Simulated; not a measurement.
# Re2Cd2I2Se4, r2SCAN: a self-consistent calculation at fixed positions

Program: an electronic-structure code (development build), plane waves with its own PAW datasets. The cell is a known structure type with other elements put in, then strained and with its atoms displaced. It was generated, and needn't be a real material.

## Input

Lengths are in Å, energies in eV and positions fractional. Keys for the starting density, mixing and convergence are left out.

```yaml
crystal:
  lattice:
    - [-0.047309, 4.011111, -0.021486]
    - [6.371026, -2.082631, 0.030822]
    - [0.115534, 0.050471, -9.685577]
  atoms:
    - { symbol: Re, position: [0.304251, 0.574753, 0.315406] }
    - { symbol: Re, position: [0.738891, 0.47974, 0.675863] }
    - { symbol: Cd, position: [0.008655, 0.025979, 0.489831] }
    - { symbol: Cd, position: [0.953926, 0.996835, 0.017713] }
    - { symbol: I, position: [0.369995, 0.715626, 0.926766] }
    - { symbol: I, position: [0.595999, 0.278002, 0.080831] }
    - { symbol: Se, position: [0.941581, 0.798462, 0.244958] }
    - { symbol: Se, position: [0.097462, 0.16648, 0.740512] }
    - { symbol: Se, position: [0.393255, 0.715821, 0.5581] }
    - { symbol: Se, position: [0.64467, 0.263185, 0.467228] }
kpoints:
  mp_grid: { grid: [5, 3, 2], shift: [0.5, 0.0, 0.5] }
magnetization:
  spin_polarized: false
scf:
  occupations: { method: fermi_dirac, width: 0.0646 }
  lower_state_search: "off"
hamiltonian:
  pseudopotentials: { kind: paw }
  xc: r2scan
basis:
  ecutwfc: 500
```

## Result

- Free energy: -75262.4742 eV per cell, -7526.2474 eV per atom (its zero depends on the PAW datasets)
- Energy extrapolated to zero smearing: -75262.4059 eV per cell
- Valence electrons: 168
- k-points at the start of the run: 15
- Spin: not polarised

Electrons near each atom are the smooth valence density's integral over a sphere (radii in Å: Re 1.40, Cd 1.40, I 1.40, Se 1.40). The spheres may overlap, only waves up to 11 Å⁻¹ are summed, and the values aren't ionic charges.

| Atom | Electrons |
|---|---|
| Re 1 | 13.34 |
| Re 2 | 13.22 |
| Cd 3 | 18.88 |
| Cd 4 | 18.84 |
| I 5 | 15.14 |
| I 6 | 15.17 |
| Se 7 | 15.17 |
| Se 8 | 14.96 |
| Se 9 | 15.10 |
| Se 10 | 15.19 |

Long-wave Fourier components of the smooth valence density, as its integral over the cell times exp(-iG·r), in electrons:

| h k l | d, Å | Re | Im |
|---|---|---|---|
| 0 0 1 | 9.685 | -13.3 | -1.98 |
| 0 1 0 | 6.346 | 13.0 | 2.43 |
| 0 1 1 | 5.330 | 19.8 | 1.89 |
| 0 1 -1 | 5.286 | -2.51 | 5.82 |
| 0 0 2 | 4.843 | 29.1 | -9.17 |
| 0 1 2 | 3.866 | 15.4 | -7.05 |
| 1 -1 0 | 3.850 | 20.7 | 2.91 |
| 0 1 -2 | 3.833 | 37.5 | -7.20 |
| 1 0 0 | 3.798 | 12.0 | 1.54 |
| 1 -1 1 | 3.587 | -8.19 | 0.41 |
| 1 -1 -1 | 3.569 | 14.9 | -1.46 |
| 1 0 1 | 3.551 | 7.65 | -1.53 |
| 1 0 -1 | 3.520 | -5.11 | 3.01 |
| 0 0 3 | 3.228 | 5.53 | -2.31 |

This state isn't known to be the ground state.
